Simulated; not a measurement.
# Ru2Te4, r2SCAN: a self-consistent calculation at fixed positions

Program: an electronic-structure code (development build), plane waves with its own PAW datasets. The cell is strained, with displaced atoms. It was generated, and needn't be a real material.

## Input

Lengths are in Å, energies in eV and positions fractional. Keys for the starting density, mixing and convergence are left out.

```yaml
crystal:
  lattice:
    - [5.24355, 0.000165, 0.039559]
    - [0.000199, 6.39982, 0.025552]
    - [0.029992, 0.016007, 4.070351]
  atoms:
    - { symbol: Ru, position: [0.993965, 0.997335, 0.011155] }
    - { symbol: Ru, position: [0.500714, 0.501293, 0.471044] }
    - { symbol: Te, position: [0.232825, 0.36069, 0.005319] }
    - { symbol: Te, position: [0.784385, 0.610397, 0.011589] }
    - { symbol: Te, position: [0.720868, 0.130381, 0.512542] }
    - { symbol: Te, position: [0.283152, 0.86719, 0.496527] }
kpoints:
  mp_grid: { grid: [4, 3, 5], shift: [0.0, 0.0, 0.5] }
magnetization:
  spin_polarized: false
scf:
  occupations: { method: cold, width: 0.0342 }
  lower_state_search: "off"
hamiltonian:
  pseudopotentials: { kind: paw }
  xc: r2scan
basis:
  ecutwfc: 500
```

## Result

- Free energy: -39762.7181 eV per cell, -6627.1197 eV per atom (its zero depends on the PAW datasets)
- Energy extrapolated to zero smearing: -39762.7181 eV per cell
- Valence electrons: 96
- k-points at the start of the run: 31
- Spin: not polarised

Electrons near each atom are the smooth valence density's integral over a sphere (radii in Å: Ru 1.40, Te 1.40). The spheres may overlap, only waves up to 11 Å⁻¹ are summed, and the values aren't ionic charges.

| Atom | Electrons |
|---|---|
| Ru 1 | 15.31 |
| Ru 2 | 15.45 |
| Te 3 | 14.23 |
| Te 4 | 14.25 |
| Te 5 | 14.22 |
| Te 6 | 14.21 |

Long-wave Fourier components of the smooth valence density, as its integral over the cell times exp(-iG·r), in electrons:

| h k l | d, Å | Re | Im |
|---|---|---|---|
| 0 1 0 | 6.400 | -0.76 | -1.26 |
| 1 0 0 | 5.243 | -0.88 | 0.41 |
| 0 0 1 | 4.070 | 0.17 | -3.63 |
| 1 -1 0 | 4.056 | 17.7 | -1.23 |
| 1 1 0 | 4.056 | 19.0 | -0.26 |
| 0 1 1 | 3.447 | -6.22 | 1.05 |
| 0 1 -1 | 3.422 | -8.20 | -3.79 |
| 1 0 1 | 3.239 | 27.1 | 1.03 |
| 0 2 0 | 3.200 | 19.0 | 0.15 |
| 1 0 -1 | 3.192 | 27.8 | -0.76 |
| 1 1 1 | 2.897 | -26.1 | -1.17 |
| 1 -1 1 | 2.882 | 25.0 | -4.93 |
| 1 -1 -1 | 2.864 | 26.5 | 1.69 |
| 1 1 -1 | 2.849 | -23.9 | 1.46 |

This state isn't known to be the ground state.
